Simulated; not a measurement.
# BaNi2Sn2, a composed functional: a self-consistent calculation at fixed positions

Program: an electronic-structure code (development build), plane waves with its own PAW datasets. The cell is a known structure type with other elements put in, then strained and with its atoms displaced. It was generated, and needn't be a real material.

## Input

Lengths are in Å, energies in eV and positions fractional. Keys for the starting density, mixing and convergence are left out.

```yaml
crystal:
  lattice:
    - [0.011073, 4.561865, -0.00512]
    - [4.554816, 0.011073, -0.00523]
    - [2.289843, 2.293222, -6.026835]
  atoms:
    - { symbol: Ba, position: [0.004756, 0.980306, 0.99886] }
    - { symbol: Ni, position: [0.756472, 0.24936, 0.489645] }
    - { symbol: Ni, position: [0.244311, 0.759277, 0.512725] }
    - { symbol: Sn, position: [0.34012, 0.34041, 0.314627] }
    - { symbol: Sn, position: [0.656989, 0.681412, 0.669636] }
kpoints:
  mp_grid: { grid: [4, 4, 3], shift: [0.0, 0.5, 0.5] }
magnetization:
  spin_polarized: false
scf:
  occupations: { method: fermi_dirac }
  lower_state_search: "off"
hamiltonian:
  pseudopotentials: { kind: paw }
  xc: { exchange: slater, correlation: lyp }
basis:
  ecutwfc: 420
```

## Result

- Free energy: -28836.5807 eV per cell, -5767.3161 eV per atom (its zero depends on the PAW datasets)
- Energy extrapolated to zero smearing: -28836.5315 eV per cell
- Valence electrons: 74
- k-points at the start of the run: 24
- Spin: not polarised

Electrons near each atom are the smooth valence density's integral over a sphere (radii in Å: Ba 1.40, Ni 1.38, Sn 1.40). The spheres may overlap, only waves up to 11 Å⁻¹ are summed, and the values aren't ionic charges.

| Atom | Electrons |
|---|---|
| Ba 1 | 7.33 |
| Ni 2 | 17.65 |
| Ni 3 | 17.65 |
| Sn 4 | 12.43 |
| Sn 5 | 12.46 |

Long-wave Fourier components of the smooth valence density, as its integral over the cell times exp(-iG·r), in electrons:

| h k l | d, Å | Re | Im |
|---|---|---|---|
| 0 0 1 | 6.022 | -36.6 | -0.22 |
| 1 0 1 | 4.269 | -4.07 | -0.76 |
| 0 1 1 | 4.263 | -9.76 | 1.08 |
| 1 0 0 | 4.263 | -4.59 | -0.28 |
| 0 1 0 | 4.257 | -3.48 | 1.35 |
| 1 1 1 | 3.231 | -6.96 | 1.26 |
| 1 -1 0 | 3.215 | -7.12 | 0.07 |
| 1 0 2 | 3.017 | 16.7 | 1.76 |
| 0 1 2 | 3.015 | 24.3 | 0.76 |
| 0 0 2 | 3.011 | 20.2 | -1.36 |
| 1 0 -1 | 3.010 | 16.5 | -0.80 |
| 0 1 -1 | 3.008 | 20.6 | -1.55 |
| 1 1 2 | 2.851 | 23.1 | -1.09 |
| 1 1 0 | 2.843 | 22.2 | -0.07 |

This state isn't known to be the ground state.
